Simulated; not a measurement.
# Y4As4, r2SCAN: a self-consistent calculation at fixed positions

Program: an electronic-structure code (development build), plane waves with its own PAW datasets. The cell is strained, with displaced atoms. It was generated, and needn't be a real material.

## Input

Lengths are in Å, energies in eV and positions fractional. Keys for the starting density, mixing and convergence are left out.

```yaml
crystal:
  lattice:
    - [-2.738187, 2.880009, 5.895968]
    - [2.683809, -2.869631, 5.86359]
    - [2.809892, 2.973714, -0.011]
  atoms:
    - { symbol: "Y", position: [0.982526, 0.001682, 0.973133] }
    - { symbol: "Y", position: [0.00123, 0.516722, 0.52142] }
    - { symbol: "Y", position: [0.484533, 0.998089, 0.491647] }
    - { symbol: "Y", position: [0.515134, 0.49918, 0.024064] }
    - { symbol: As, position: [0.274813, 0.239452, 0.028881] }
    - { symbol: As, position: [0.25232, 0.765578, 0.51999] }
    - { symbol: As, position: [0.723252, 0.253963, 0.498325] }
    - { symbol: As, position: [0.748092, 0.741264, 0.056379] }
kpoints:
  mp_grid: { grid: [3, 3, 5], shift: [0.5, 0.0, 0.5] }
magnetization:
  spin_polarized: false
scf:
  occupations: { method: fermi_dirac }
  lower_state_search: "off"
hamiltonian:
  pseudopotentials: { kind: paw }
  xc: r2scan
basis:
  ecutwfc: 500
```

## Result

- Free energy: -34910.6471 eV per cell, -4363.8309 eV per atom (its zero depends on the PAW datasets)
- Energy extrapolated to zero smearing: -34910.6397 eV per cell
- Valence electrons: 104
- k-points at the start of the run: 23
- Spin: not polarised

Electrons near each atom are the smooth valence density's integral over a sphere (radii in Å: Y 1.40, As 1.40). The spheres may overlap, only waves up to 11 Å⁻¹ are summed, and the values aren't ionic charges.

| Atom | Electrons |
|---|---|
| Y 1 | 8.85 |
| Y 2 | 8.82 |
| Y 3 | 8.99 |
| Y 4 | 8.92 |
| As 5 | 14.34 |
| As 6 | 14.39 |
| As 7 | 14.38 |
| As 8 | 14.43 |

Long-wave Fourier components of the smooth valence density, as the integral over the cell of the density times exp(-iG·r), in electrons:

| h k l | d, Å | Re | Im |
|---|---|---|---|
| 1 0 0 | 6.577 | -4.82 | 0.85 |
| 0 1 0 | 6.527 | 1.22 | 0.84 |
| 1 1 0 | 5.880 | -0.12 | 0.82 |
| 0 0 1 | 4.084 | -0.97 | -4.31 |
| 1 -1 0 | 3.945 | -0.08 | -7.53 |
| 0 1 -1 | 3.544 | -1.10 | -2.23 |
| 1 0 1 | 3.542 | 3.61 | 5.12 |
| 2 1 0 | 3.522 | -1.34 | 3.70 |
| 1 2 0 | 3.499 | 5.13 | -1.12 |
| 1 0 -1 | 3.402 | -3.11 | -1.82 |
| 0 1 1 | 3.386 | -0.54 | -0.11 |
| 1 1 -1 | 3.363 | -19.1 | -6.68 |
| 1 1 1 | 3.345 | -19.5 | 6.61 |
| 2 0 0 | 3.288 | -19.3 | 1.00 |

This state isn't known to be the ground state.
